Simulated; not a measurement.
# SmCd2Al4Tb2Ge2Ni, r2SCAN: a self-consistent calculation at fixed positions

Program: an electronic-structure code (development build), plane waves with its own PAW datasets. The cell is a stack of two films. It was generated, and needn't be a real material.

## Input

Lengths are in Å, energies in eV and positions fractional. Keys for the starting density, mixing and convergence are left out.

```yaml
crystal:
  lattice:
    - [3.845813, -0.0328, 0.025513]
    - [0.039371, -4.612332, -0.102857]
    - [0.096101, 0.322779, 13.714628]
  atoms:
    - { symbol: Sm, position: [0.737716, 0.119687, 0.156055] }
    - { symbol: Cd, position: [0.176921, 0.625362, 0.245888] }
    - { symbol: Cd, position: [0.303921, 0.610556, 0.049141] }
    - { symbol: Al, position: [0.389333, 0.328434, 0.854154] }
    - { symbol: Al, position: [0.846763, 0.815413, 0.854804] }
    - { symbol: Al, position: [0.833094, 0.814549, 0.374791] }
    - { symbol: Al, position: [0.363094, 0.313016, 0.360938] }
    - { symbol: Tb, position: [0.873958, 0.314846, 0.689529] }
    - { symbol: Tb, position: [0.341842, 0.82155, 0.521993] }
    - { symbol: Ge, position: [0.837448, 0.335878, 0.500944] }
    - { symbol: Ge, position: [0.342344, 0.831184, 0.727816] }
    - { symbol: Ni, position: [0.847746, 0.312847, 0.943092] }
kpoints:
  mp_grid: { grid: [5, 4, 2], shift: [0.0, 0.5, 0.0] }
magnetization:
  spin_polarized: false
scf:
  occupations: { method: fermi_dirac }
  lower_state_search: standard
hamiltonian:
  pseudopotentials: { kind: paw }
  xc: r2scan
basis:
  ecutwfc: 500
```

## Result

- Free energy: -61306.9554 eV per cell, -5108.9130 eV per atom (its zero depends on the PAW datasets)
- Energy extrapolated to zero smearing: -61306.7362 eV per cell
- Valence electrons: 152
- k-points at the start of the run: 20
- Spin: not polarised

Electrons near each atom are the smooth valence density's integral over a sphere (radii in Å: Sm 1.40, Cd 1.40, Al 1.40, Tb 1.40, Ge 1.40, Ni 1.38). The spheres may overlap, only waves up to 11 Å⁻¹ are summed, and the values aren't ionic charges.

| Atom | Electrons |
|---|---|
| Sm 1 | 13.69 |
| Cd 2 | 19.18 |
| Cd 3 | 18.83 |
| Al 4 | 2.33 |
| Al 5 | 2.10 |
| Al 6 | 2.29 |
| Al 7 | 2.25 |
| Tb 8 | 16.96 |
| Tb 9 | 16.98 |
| Ge 10 | 13.19 |
| Ge 11 | 13.18 |
| Ni 12 | 17.79 |

Long-wave Fourier components of the smooth valence density, as its integral over the cell times exp(-iG·r), in electrons:

| h k l | d, Å | Re | Im |
|---|---|---|---|
| 0 0 1 | 13.703 | 3.26 | 1.53 |
| 0 0 2 | 6.851 | 7.21 | -24.5 |
| 0 1 0 | 4.608 | -21.9 | -0.34 |
| 0 0 3 | 4.568 | -2.72 | 3.60 |
| 0 1 -1 | 4.430 | -26.4 | -14.6 |
| 0 1 1 | 4.308 | 1.62 | -0.04 |
| 0 1 -2 | 3.908 | -13.3 | -5.34 |
| 1 0 0 | 3.845 | 11.1 | -6.74 |
| 0 1 2 | 3.745 | -1.11 | -11.1 |
| 1 0 1 | 3.716 | -10.4 | 3.11 |
| 1 0 -1 | 3.688 | 14.1 | 2.43 |
| 0 0 4 | 3.426 | 42.4 | 19.1 |
| 1 0 2 | 3.374 | -12.5 | 13.3 |
| 1 0 -2 | 3.333 | 0.91 | 2.07 |

This state isn't known to be the ground state.
